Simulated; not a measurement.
# F6NaMnCs2, r2SCAN: a self-consistent calculation at fixed positions

Program: an electronic-structure code (development build), plane waves with its own PAW datasets. The cell is a known structure type with other elements put in, at an estimated volume. It was generated, and needn't be a real material.

## Input

Lengths are in Å, energies in eV and positions fractional. Keys for the starting density, mixing and convergence are left out.

```yaml
crystal:
  lattice:
    - [0.0, 4.28093038, 4.28093038]
    - [4.28093038, 0.0, 4.28093038]
    - [4.28093038, 4.28093038, 0.0]
  atoms:
    - { symbol: F, position: [0.77, 0.23, 0.23] }
    - { symbol: F, position: [0.23, 0.77, 0.23] }
    - { symbol: F, position: [0.23, 0.77, 0.77] }
    - { symbol: F, position: [0.77, 0.23, 0.77] }
    - { symbol: F, position: [0.23, 0.23, 0.77] }
    - { symbol: F, position: [0.77, 0.77, 0.23] }
    - { symbol: Na, position: [0.5, 0.5, 0.5] }
    - { symbol: Mn, position: [0.0, 0.0, 0.0] }
    - { symbol: Cs, position: [0.25, 0.25, 0.25] }
    - { symbol: Cs, position: [0.75, 0.75, 0.75] }
kpoints:
  mp_grid: { grid: [4, 4, 4], shift: [0.0, 0.0, 0.0] }
magnetization:
  spin_polarized: false
scf:
  occupations: { method: cold, width: 0.0703 }
  lower_state_search: "off"
hamiltonian:
  pseudopotentials: { kind: paw }
  xc: r2scan
basis:
  ecutwfc: 500
```

## Result

- Free energy: -21632.7987 eV per cell, -2163.2799 eV per atom (its zero depends on the PAW datasets)
- Energy extrapolated to zero smearing: -21632.7857 eV per cell
- Valence electrons: 84
- k-points at the start of the run: 8
- Spin: not polarised

Electrons near each atom are the smooth valence density's integral over a sphere (radii in Å: F 0.96, Na 1.40, Mn 1.40, Cs 1.40). The spheres may overlap, only waves up to 11 Å⁻¹ are summed, and the values aren't ionic charges.

| Atom | Electrons |
|---|---|
| F 1 | 6.72 |
| F 2 | 6.72 |
| F 3 | 6.72 |
| F 4 | 6.72 |
| F 5 | 6.72 |
| F 6 | 6.72 |
| Na 7 | 8.37 |
| Mn 8 | 14.90 |
| Cs 9 | 6.73 |
| Cs 10 | 6.73 |

Long-wave Fourier components of the smooth valence density, as its integral over the cell times exp(-iG·r), in electrons:

| h k l | d, Å | Re | Im |
|---|---|---|---|
| 0 0 1 | 4.943 | 9.71 | 0.00 |
| 0 1 0 | 4.943 | 9.71 | 0.00 |
| 1 0 0 | 4.943 | 9.71 | 0.00 |
| 1 1 1 | 4.943 | 9.71 | 0.00 |
| 0 1 1 | 4.281 | 22.3 | 0.00 |
| 1 0 1 | 4.281 | 22.3 | 0.00 |
| 1 1 0 | 4.281 | 22.3 | 0.00 |
| 1 2 1 | 3.027 | 12.6 | 0.00 |
| 2 1 1 | 3.027 | 12.6 | 0.00 |
| 0 1 -1 | 3.027 | 12.6 | 0.00 |
| 1 0 -1 | 3.027 | 12.6 | 0.00 |
| 1 1 2 | 3.027 | 12.6 | 0.00 |
| 1 -1 0 | 3.027 | 12.6 | 0.00 |
| 0 1 2 | 2.582 | 1.84 | 0.00 |

This state isn't known to be the ground state.
